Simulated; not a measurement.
# NaO2Ti, a composed functional: a self-consistent calculation at fixed positions

Program: an electronic-structure code (development build), plane waves with its own PAW datasets. The cell is a known structure type with other elements put in, at an estimated volume. It was generated, and needn't be a real material.

## Input

Lengths are in Å, energies in eV and positions fractional. Keys for the starting density, mixing and convergence are left out.

```yaml
crystal:
  lattice:
    - [3.16878, 0.0, 0.0]
    - [-1.58439, 2.744247, 0.0]
    - [0.0, -1.829494, 5.295621]
  atoms:
    - { symbol: Na, position: [0.0, 0.0, 0.0] }
    - { symbol: O, position: [0.234, 0.468, 0.702] }
    - { symbol: O, position: [0.766, 0.532, 0.298] }
    - { symbol: Ti, position: [0.5, 0.0, 0.5], spin: 1.0 }
kpoints:
  mp_grid: { grid: [7, 7, 4], shift: [0, 0, 0] }
magnetization:
  spin_polarized: true
scf:
  occupations: { method: fermi_dirac }
hamiltonian:
  pseudopotentials: { kind: paw }
  xc:
    exchange: hjs_pbesol
    correlation: pbesol
    exx: { coeff: 0.272, omega: 0.188 }
basis:
  ecutwfc: 420
```

## Result

- Free energy: -5091.8852 eV per cell, -1272.9713 eV per atom (its zero depends on the PAW datasets)
- Energy extrapolated to zero smearing: -5091.8852 eV per cell
- Valence electrons: 33
- k-points at the start of the run: 60
- Spin: collinear
- Total spin moment of the cell: about 1.0 μB

Electrons near each atom are the smooth valence density's integral over a sphere (radii in Å: Na 1.40, O 0.95, Ti 1.40). The spheres may overlap, only waves up to 11 Å⁻¹ are summed, and the values aren't ionic charges. The spin moments are the program's own, from other spheres that don't overlap.

| Atom | Electrons | Spin moment, μB |
|---|---|---|
| Na 1 | 8.45 | 0.00 |
| O 2 | 5.73 | 0.01 |
| O 3 | 5.73 | 0.01 |
| Ti 4 | 11.14 | 0.73 |

Long-wave Fourier components of the smooth valence density, as its integral over the cell times exp(-iG·r), in electrons:

| h k l | d, Å | Re | Im |
|---|---|---|---|
| 0 0 1 | 5.296 | -5.17 | 0.00 |
| 0 1 -1 | 2.704 | 0.56 | 0.00 |
| 1 0 0 | 2.704 | 0.56 | 0.00 |
| 1 -1 0 | 2.704 | 0.56 | 0.00 |
| 0 0 2 | 2.648 | 5.87 | 0.00 |
| 0 1 0 | 2.594 | 4.66 | 0.00 |
| 1 0 -1 | 2.594 | 4.66 | 0.00 |
| 1 -1 1 | 2.594 | 4.66 | 0.00 |
| 0 1 -2 | 2.258 | 17.9 | 0.00 |
| 1 0 1 | 2.258 | 17.9 | 0.00 |
| 1 -1 -1 | 2.258 | 17.9 | 0.00 |
| 0 1 1 | 2.077 | 3.56 | 0.00 |
| 1 0 -2 | 2.077 | 3.56 | 0.00 |
| 1 -1 2 | 2.077 | 3.56 | 0.00 |

This state isn't known to be the ground state.
